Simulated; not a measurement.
# Sm4As4Te4, PBE: a self-consistent calculation at fixed positions

Program: an electronic-structure code (development build), plane waves with its own PAW datasets. The cell is strained, with displaced atoms. It was generated, and needn't be a real material.

## Input

Lengths are in Å, energies in eV and positions fractional. Keys for the starting density, mixing and convergence are left out.

```yaml
crystal:
  lattice:
    - [7.560107, 0.019582, 0.065077]
    - [0.010493, 4.071095, 0.038387]
    - [0.085349, 0.093954, 10.044785]
  atoms:
    - { symbol: Sm, position: [0.226152, 0.249137, 0.339188] }
    - { symbol: Sm, position: [0.281133, 0.759722, 0.853128] }
    - { symbol: Sm, position: [0.715495, 0.244861, 0.162367] }
    - { symbol: Sm, position: [0.762269, 0.768819, 0.656945] }
    - { symbol: As, position: [0.103544, 0.229853, 0.035671] }
    - { symbol: As, position: [0.410653, 0.794358, 0.53477] }
    - { symbol: As, position: [0.592927, 0.255974, 0.462998] }
    - { symbol: As, position: [0.884791, 0.773321, 0.970891] }
    - { symbol: Te, position: [0.096589, 0.210716, 0.640852] }
    - { symbol: Te, position: [0.411672, 0.773163, 0.155864] }
    - { symbol: Te, position: [0.5906, 0.25468, 0.843381] }
    - { symbol: Te, position: [0.904723, 0.767589, 0.357394] }
kpoints:
  mp_grid: { grid: [3, 5, 2], shift: [0.0, 0.5, 0.0] }
magnetization:
  spin_polarized: false
scf:
  occupations: { method: fermi_dirac }
  lower_state_search: "off"
hamiltonian:
  pseudopotentials: { kind: paw }
  xc: pbe
basis:
  ecutwfc: 420
```

## Result

- Free energy: -80317.8283 eV per cell, -6693.1524 eV per atom (its zero depends on the PAW datasets)
- Energy extrapolated to zero smearing: -80316.2520 eV per cell
- Valence electrons: 188
- k-points at the start of the run: 16
- Spin: not polarised

Electrons near each atom are the smooth valence density's integral over a sphere (radii in Å: Sm 1.40, As 1.40, Te 1.40). The spheres may overlap, only waves up to 11 Å⁻¹ are summed, and the values aren't ionic charges.

| Atom | Electrons |
|---|---|
| Sm 1 | 13.72 |
| Sm 2 | 13.69 |
| Sm 3 | 13.72 |
| Sm 4 | 13.73 |
| As 5 | 13.96 |
| As 6 | 14.06 |
| As 7 | 14.07 |
| As 8 | 13.93 |
| Te 9 | 14.16 |
| Te 10 | 14.25 |
| Te 11 | 14.23 |
| Te 12 | 14.19 |

Long-wave Fourier components of the smooth valence density, as its integral over the cell times exp(-iG·r), in electrons:

| h k l | d, Å | Re | Im |
|---|---|---|---|
| 0 0 1 | 10.042 | -1.46 | -1.86 |
| 1 0 0 | 7.559 | -5.12 | 1.19 |
| 1 0 1 | 6.090 | 9.30 | -1.59 |
| 1 0 -1 | 5.991 | 11.2 | 0.32 |
| 0 0 2 | 5.021 | 11.8 | -0.14 |
| 1 0 2 | 4.216 | 7.32 | -0.98 |
| 1 0 -2 | 4.150 | -1.02 | -0.57 |
| 0 1 0 | 4.071 | 14.0 | -0.42 |
| 0 1 1 | 3.797 | -10.4 | 2.52 |
| 2 0 0 | 3.780 | -7.93 | -2.00 |
| 0 1 -1 | 3.748 | 7.21 | -0.48 |
| 1 1 0 | 3.591 | -0.90 | -3.20 |
| 1 -1 0 | 3.577 | 5.09 | -2.05 |
| 2 0 1 | 3.557 | 8.36 | 0.98 |

This state isn't known to be the ground state.
